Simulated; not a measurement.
# FeTe4Ho2, PBE: a self-consistent calculation at fixed positions

Program: an electronic-structure code (development build), plane waves with its own PAW datasets. The cell is a crystal's, with a point defect. It was generated, and needn't be a real material.

## Input

Lengths are in Å, energies in eV and positions fractional. Keys for the starting density, mixing and convergence are left out.

```yaml
crystal:
  lattice:
    - [3.103772, 2.866402, -0.04345]
    - [3.022069, -2.785192, -0.021072]
    - [0.118021, 0.040685, -10.045107]
  atoms:
    - { symbol: Fe, position: [0.722061, 0.773411, 0.495565] }
    - { symbol: Te, position: [0.230799, 0.253711, 0.986545] }
    - { symbol: Te, position: [0.724908, 0.728564, 0.004071] }
    - { symbol: Ho, position: [0.262535, 0.761227, 0.761163] }
    - { symbol: Ho, position: [0.752746, 0.248772, 0.239375] }
    - { symbol: Te, position: [0.257373, 0.749591, 0.338519] }
    - { symbol: Te, position: [0.72204, 0.254268, 0.664592] }
kpoints:
  mp_grid: { grid: [4, 5, 2], shift: [0.5, 0.5, 0.5] }
magnetization:
  spin_polarized: false
scf:
  occupations: { method: fermi_dirac }
  lower_state_search: "off"
hamiltonian:
  pseudopotentials: { kind: paw }
  xc: pbe
basis:
  ecutwfc: 420
```

## Result

- Free energy: -55038.3453 eV per cell, -7862.6208 eV per atom (its zero depends on the PAW datasets)
- Energy extrapolated to zero smearing: -55037.6182 eV per cell
- Valence electrons: 122
- k-points at the start of the run: 20
- Spin: not polarised

Electrons near each atom are the smooth valence density's integral over a sphere (radii in Å: Fe 1.40, Te 1.40, Ho 1.40). The spheres may overlap, only waves up to 11 Å⁻¹ are summed, and the values aren't ionic charges.

| Atom | Electrons |
|---|---|
| Fe 1 | 15.51 |
| Te 2 | 14.27 |
| Te 3 | 14.26 |
| Ho 4 | 19.05 |
| Ho 5 | 19.01 |
| Te 6 | 14.26 |
| Te 7 | 14.26 |

Long-wave Fourier components of the smooth valence density, as its integral over the cell times exp(-iG·r), in electrons:

| h k l | d, Å | Re | Im |
|---|---|---|---|
| 0 0 1 | 10.043 | 1.66 | 0.61 |
| 0 0 2 | 5.021 | -6.91 | 2.66 |
| 1 0 0 | 4.210 | -6.44 | 12.9 |
| 0 1 0 | 4.096 | 1.03 | 12.9 |
| 1 0 1 | 3.912 | 16.8 | -15.2 |
| 1 0 -1 | 3.854 | -10.6 | -9.94 |
| 0 1 1 | 3.805 | -13.7 | -12.2 |
| 0 1 -1 | 3.781 | 6.91 | -13.5 |
| 0 0 3 | 3.348 | 22.5 | 0.18 |
| 1 0 2 | 3.260 | 22.7 | 12.6 |
| 1 0 -2 | 3.194 | -23.3 | 10.3 |
| 0 1 2 | 3.189 | -20.7 | 12.6 |
| 0 1 -2 | 3.160 | 19.1 | 11.6 |
| 1 1 0 | 3.061 | 16.2 | -5.24 |

This state isn't known to be the ground state.
